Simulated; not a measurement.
# K2Tl2Mn2, r2SCAN: a self-consistent calculation at fixed positions

Program: an electronic-structure code (development build), plane waves with its own PAW datasets. The cell is a known structure type with other elements put in, then strained and with its atoms displaced. It was generated, and needn't be a real material.

## Input

Lengths are in Å, energies in eV and positions fractional. Keys for the starting density, mixing and convergence are left out.

```yaml
crystal:
  lattice:
    - [4.702757, 0.02741, -0.015802]
    - [0.02741, 4.778075, -0.216942]
    - [-0.027723, -0.380598, 8.007643]
  atoms:
    - { symbol: K, position: [0.961197, 0.45471, 0.641207] }
    - { symbol: K, position: [0.480729, 0.016017, 0.347605] }
    - { symbol: Tl, position: [0.991215, 0.4983, 0.202237] }
    - { symbol: Tl, position: [0.478385, 0.002675, 0.785256] }
    - { symbol: Mn, position: [0.96309, 0.964003, 0.024639] }
    - { symbol: Mn, position: [0.524559, 0.479092, 0.982778] }
kpoints:
  mp_grid: { grid: [4, 4, 3], shift: [0.0, 0.0, 0.0] }
magnetization:
  spin_polarized: false
scf:
  occupations: { method: fermi_dirac }
  lower_state_search: "off"
hamiltonian:
  pseudopotentials: { kind: paw }
  xc: r2scan
basis:
  ecutwfc: 500
```

## Result

- Free energy: -33803.0867 eV per cell, -5633.8478 eV per atom (its zero depends on the PAW datasets)
- Energy extrapolated to zero smearing: -33802.9008 eV per cell
- Valence electrons: 74
- k-points at the start of the run: 26
- Spin: not polarised

Electrons near each atom are the smooth valence density's integral over a sphere (radii in Å: K 1.40, Tl 1.40, Mn 1.40). The spheres may overlap, only waves up to 11 Å⁻¹ are summed, and the values aren't ionic charges.

| Atom | Electrons |
|---|---|
| K 1 | 7.85 |
| K 2 | 7.85 |
| Tl 3 | 11.39 |
| Tl 4 | 11.36 |
| Mn 5 | 13.97 |
| Mn 6 | 14.00 |

Long-wave Fourier components of the smooth valence density, as its integral over the cell times exp(-iG·r), in electrons:

| h k l | d, Å | Re | Im |
|---|---|---|---|
| 0 0 1 | 7.982 | 24.5 | -0.76 |
| 0 1 0 | 4.762 | 0.04 | -1.66 |
| 1 0 0 | 4.702 | -0.27 | 4.92 |
| 0 1 -1 | 4.267 | -2.31 | -2.22 |
| 1 0 -1 | 4.062 | 0.08 | 14.7 |
| 1 0 1 | 4.041 | 0.30 | -6.67 |
| 0 0 2 | 3.991 | 4.12 | -2.55 |
| 0 1 1 | 3.932 | 0.72 | 6.81 |
| 1 1 0 | 3.365 | -4.85 | 0.31 |
| 1 -1 0 | 3.328 | -4.64 | -5.54 |
| 0 1 -2 | 3.209 | -1.88 | -10.1 |
| 1 1 -1 | 3.181 | 19.2 | 5.54 |
| 1 -1 1 | 3.140 | 23.3 | -3.24 |
| 1 0 -2 | 3.052 | -2.00 | 26.2 |

This state isn't known to be the ground state.
